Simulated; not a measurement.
# EuNbF3, PBE: a self-consistent calculation at fixed positions

Program: an electronic-structure code (development build), plane waves with its own PAW datasets. The cell is a known structure type with other elements put in, at an estimated volume. It was generated, and needn't be a real material.

## Input

Lengths are in Å, energies in eV and positions fractional. Keys for the starting density, mixing and convergence are left out.

```yaml
crystal:
  lattice:
    - [4.21505315, 0.0, 0.0]
    - [0.0, 4.21505315, 0.0]
    - [0.0, 0.0, 4.21505315]
  atoms:
    - { symbol: Eu, position: [0.5, 0.5, 0.5] }
    - { symbol: Nb, position: [0.0, 0.0, 0.0] }
    - { symbol: F, position: [0.5, 0.0, 0.0] }
    - { symbol: F, position: [0.0, 0.5, 0.0] }
    - { symbol: F, position: [0.0, 0.0, 0.5] }
kpoints:
  mp_grid: { grid: [4, 4, 4], shift: [0.0, 0.0, 0.0] }
magnetization:
  spin_polarized: false
scf:
  occupations: { method: fermi_dirac }
  lower_state_search: "off"
hamiltonian:
  pseudopotentials: { kind: paw }
  xc: pbe
basis:
  ecutwfc: 420
```

## Result

- Free energy: -15737.3568 eV per cell, -3147.4714 eV per atom (its zero depends on the PAW datasets)
- Energy extrapolated to zero smearing: -15736.8604 eV per cell
- Valence electrons: 51
- k-points at the start of the run: 10
- Spin: not polarised

Electrons near each atom are the smooth valence density's integral over a sphere (radii in Å: Eu 1.40, Nb 1.40, F 0.96). The spheres may overlap, only waves up to 11 Å⁻¹ are summed, and the values aren't ionic charges.

| Atom | Electrons |
|---|---|
| Eu 1 | 14.80 |
| Nb 2 | 11.70 |
| F 3 | 6.75 |
| F 4 | 6.75 |
| F 5 | 6.75 |

Long-wave Fourier components of the smooth valence density, as its integral over the cell times exp(-iG·r), in electrons:

| h k l | d, Å | Re | Im |
|---|---|---|---|
| 0 0 1 | 4.215 | 2.96 | 0.00 |
| 0 1 0 | 4.215 | 2.96 | 0.00 |
| 1 0 0 | 4.215 | 2.96 | 0.00 |
| 0 1 1 | 2.981 | 11.1 | 0.00 |
| 0 1 -1 | 2.981 | 11.1 | 0.00 |
| 1 0 1 | 2.981 | 11.1 | 0.00 |
| 1 0 -1 | 2.981 | 11.1 | 0.00 |
| 1 1 0 | 2.981 | 11.1 | 0.00 |
| 1 -1 0 | 2.981 | 11.1 | 0.00 |
| 1 1 1 | 2.434 | -16.9 | 0.00 |
| 1 1 -1 | 2.434 | -16.9 | 0.00 |
| 1 -1 1 | 2.434 | -16.9 | 0.00 |
| 1 -1 -1 | 2.434 | -16.9 | 0.00 |
| 0 0 2 | 2.107 | 23.2 | 0.00 |

This state isn't known to be the ground state.
